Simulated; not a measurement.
# CsZn4As3, a composed functional: a self-consistent calculation at fixed positions

Program: an electronic-structure code (development build), plane waves with its own PAW datasets. The cell is a known structure type with other elements put in, at an estimated volume. It was generated, and needn't be a real material.

## Input

Lengths are in Å, energies in eV and positions fractional. Keys for the starting density, mixing and convergence are left out.

```yaml
crystal:
  lattice:
    - [4.208773, 0.0, 0.0]
    - [0.0, 4.208773, 0.0]
    - [0.0, 0.0, 10.091139]
  atoms:
    - { symbol: Cs, position: [0.0, 0.0, 0.5] }
    - { symbol: Zn, position: [0.0, 0.5, 0.16323] }
    - { symbol: Zn, position: [0.5, 0.0, 0.16323] }
    - { symbol: Zn, position: [0.0, 0.5, 0.83677] }
    - { symbol: Zn, position: [0.5, 0.0, 0.83677] }
    - { symbol: As, position: [0.5, 0.5, 0.3015] }
    - { symbol: As, position: [0.5, 0.5, 0.6985] }
    - { symbol: As, position: [0.0, 0.0, 0.0] }
kpoints:
  mp_grid: { grid: [3, 3, 1], shift: [0, 0, 0] }
magnetization:
  spin_polarized: false
scf:
  occupations: { method: fermi_dirac }
hamiltonian:
  pseudopotentials: { kind: paw }
  xc: { preset: r2scan0, exx: 0.174 }
basis:
  ecutwfc: 500
```

## Result

The hybrid ran on the mesh above. Its free energy and density were then corrected to a 4×4×2 mesh, by adding the change that an r2SCAN run showed between the two meshes.

- Free energy: -33580.0841 eV per cell, -4197.5105 eV per atom (its zero depends on the PAW datasets)
- Valence electrons: 102
- k-points at the start of the run: 3
- Spin: not polarised

Electrons near each atom are the smooth valence density's integral over a sphere (radii in Å: Cs 1.40, Zn 1.40, As 1.40). The spheres may overlap, only waves up to 11 Å⁻¹ are summed, and the values aren't ionic charges.

| Atom | Electrons |
|---|---|
| Cs 1 | 6.69 |
| Zn 2 | 11.21 |
| Zn 3 | 11.21 |
| Zn 4 | 11.21 |
| Zn 5 | 11.21 |
| As 6 | 14.22 |
| As 7 | 14.22 |
| As 8 | 14.28 |

Long-wave Fourier components of the smooth valence density, as its integral over the cell times exp(-iG·r), in electrons:

| h k l | d, Å | Re | Im |
|---|---|---|---|
| 0 0 1 | 10.091 | 21.1 | 0.00 |
| 0 0 2 | 5.046 | -21.0 | 0.00 |
| 0 1 0 | 4.209 | -7.32 | 0.00 |
| 1 0 0 | 4.209 | -7.32 | 0.00 |
| 0 1 1 | 3.885 | 14.6 | 0.00 |
| 0 1 -1 | 3.885 | 14.6 | 0.00 |
| 1 0 1 | 3.885 | 14.6 | 0.00 |
| 1 0 -1 | 3.885 | 14.6 | 0.00 |
| 0 0 3 | 3.364 | -10.6 | 0.00 |
| 0 1 2 | 3.232 | 30.9 | 0.00 |
| 0 1 -2 | 3.232 | 30.9 | 0.00 |
| 1 0 2 | 3.232 | 30.9 | 0.00 |
| 1 0 -2 | 3.232 | 30.9 | 0.00 |
| 1 1 0 | 2.976 | -0.43 | 0.00 |

This state isn't known to be the ground state.
